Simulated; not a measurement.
# Nb6Sn2, PBE: a self-consistent calculation at fixed positions

Program: an electronic-structure code (development build), plane waves with its own PAW datasets. The cell is disordered. It was generated, and needn't be a real material.

## Input

Lengths are in Å, energies in eV and positions fractional. Keys for the starting density, mixing and convergence are left out.

```yaml
crystal:
  lattice:
    - [5.181477, 0.096428, -0.151838]
    - [-0.247683, 5.624783, -0.901084]
    - [0.409517, 0.091632, 5.575078]
  atoms:
    - { symbol: Nb, position: [0.289038, 0.816266, 0.647671] }
    - { symbol: Nb, position: [0.663109, 0.224881, 5.2e-05] }
    - { symbol: Nb, position: [0.416402, 0.661433, 0.139289] }
    - { symbol: Nb, position: [0.947613, 0.500503, 0.372406] }
    - { symbol: Nb, position: [0.154546, 0.081486, 0.104201] }
    - { symbol: Nb, position: [0.754117, 0.969061, 0.430356] }
    - { symbol: Sn, position: [0.092258, 0.414127, 0.812557] }
    - { symbol: Sn, position: [0.806473, 0.776733, 0.838917] }
kpoints:
  mp_grid: { grid: [4, 3, 3], shift: [0.0, 0.5, 0.0] }
magnetization:
  spin_polarized: false
scf:
  occupations: { method: fermi_dirac }
  lower_state_search: "off"
hamiltonian:
  pseudopotentials: { kind: paw }
  xc: pbe
basis:
  ecutwfc: 420
```

## Result

- Free energy: -39356.5911 eV per cell, -4919.5739 eV per atom (its zero depends on the PAW datasets)
- Energy extrapolated to zero smearing: -39356.4513 eV per cell
- Valence electrons: 106
- k-points at the start of the run: 19
- Spin: not polarised

Electrons near each atom are the smooth valence density's integral over a sphere (radii in Å: Nb 1.40, Sn 1.40). The spheres may overlap, only waves up to 11 Å⁻¹ are summed, and the values aren't ionic charges.

| Atom | Electrons |
|---|---|
| Nb 1 | 11.44 |
| Nb 2 | 11.48 |
| Nb 3 | 11.50 |
| Nb 4 | 11.42 |
| Nb 5 | 11.54 |
| Nb 6 | 11.38 |
| Sn 7 | 12.73 |
| Sn 8 | 12.81 |

Long-wave Fourier components of the smooth valence density, as its integral over the cell times exp(-iG·r), in electrons:

| h k l | d, Å | Re | Im |
|---|---|---|---|
| 0 1 0 | 5.641 | 1.30 | 10.7 |
| 0 0 1 | 5.527 | 13.1 | 2.42 |
| 1 0 0 | 5.179 | 12.5 | 3.17 |
| 0 1 -1 | 4.267 | 4.77 | -8.88 |
| 1 0 1 | 3.861 | -3.11 | 2.75 |
| 1 -1 0 | 3.842 | -9.24 | 12.7 |
| 1 1 0 | 3.788 | -6.16 | -1.22 |
| 1 0 -1 | 3.703 | -6.62 | -8.36 |
| 0 1 1 | 3.692 | -7.50 | -11.9 |
| 1 -1 1 | 3.365 | 9.86 | -4.71 |
| 1 1 -1 | 3.226 | 11.7 | 6.42 |
| 1 1 1 | 3.033 | -0.70 | -12.2 |
| 1 -1 -1 | 2.980 | 8.52 | -0.53 |
| 0 2 0 | 2.821 | -1.42 | 3.45 |

This state isn't known to be the ground state.
